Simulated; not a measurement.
# TbP, HSE06: a self-consistent calculation at fixed positions

Program: an electronic-structure code (development build), plane waves with its own PAW datasets. The cell is a known structure type with other elements put in, then strained and with its atoms displaced. It was generated, and needn't be a real material.

## Input

Lengths are in Å, energies in eV and positions fractional. Keys for the starting density, mixing and convergence are left out.

```yaml
crystal:
  lattice:
    - [0.000145, 2.871577, 2.860199]
    - [2.867578, -0.002763, 2.863107]
    - [2.855708, 2.862614, 0.009107]
  atoms:
    - { symbol: Tb, position: [0.000932, 0.956581, 0.008921], spin: 6.0 }
    - { symbol: P, position: [0.506281, 0.564831, 0.454193] }
kpoints:
  mp_grid: { grid: [5, 5, 6], shift: [0, 0, 0] }
magnetization:
  spin_polarized: true
scf:
  occupations: { method: fermi_dirac }
hamiltonian:
  pseudopotentials: { kind: paw }
  xc: hse06
basis:
  ecutwfc: 420
```

## Result

- Free energy: -10704.8561 eV per cell, -5352.4281 eV per atom (its zero depends on the PAW datasets)
- Energy extrapolated to zero smearing: -10704.8560 eV per cell
- Valence electrons: 24
- k-points at the start of the run: 76
- Spin: collinear
- Total spin moment of the cell: about 6.0 μB

Electrons near each atom are the smooth valence density's integral over a sphere (radii in Å: Tb 1.40, P 1.39). The spheres may overlap, only waves up to 11 Å⁻¹ are summed, and the values aren't ionic charges. The spin moments are the program's own, from other spheres that don't overlap.

| Atom | Electrons | Spin moment, μB |
|---|---|---|
| Tb 1 | 16.71 | 5.98 |
| P 2 | 4.72 | -0.06 |

Long-wave Fourier components of the smooth valence density, as its integral over the cell times exp(-iG·r), in electrons:

| h k l | d, Å | Re | Im |
|---|---|---|---|
| 0 1 0 | 3.312 | 9.78 | 4.28 |
| 1 1 1 | 3.308 | 9.79 | 2.96 |
| 1 0 0 | 3.307 | 10.0 | 0.02 |
| 0 0 1 | 3.294 | 10.1 | -1.35 |
| 1 0 1 | 2.869 | 12.7 | -0.25 |
| 0 1 1 | 2.861 | 12.4 | 2.15 |
| 1 1 0 | 2.857 | 12.1 | 2.13 |
| 1 -1 0 | 2.030 | 7.76 | -2.01 |
| 2 1 1 | 2.026 | 7.85 | 1.50 |
| 1 2 1 | 2.026 | 7.10 | 3.41 |
| 0 1 -1 | 2.022 | 7.53 | 2.27 |
| 1 1 2 | 2.022 | 7.93 | 1.23 |
| 1 0 -1 | 2.018 | 7.93 | 0.28 |
| 2 0 1 | 1.731 | 6.18 | -0.39 |

This state isn't known to be the ground state. A hybrid can settle in a wrong state on a partly filled d or f shell, so these values are doubtful.
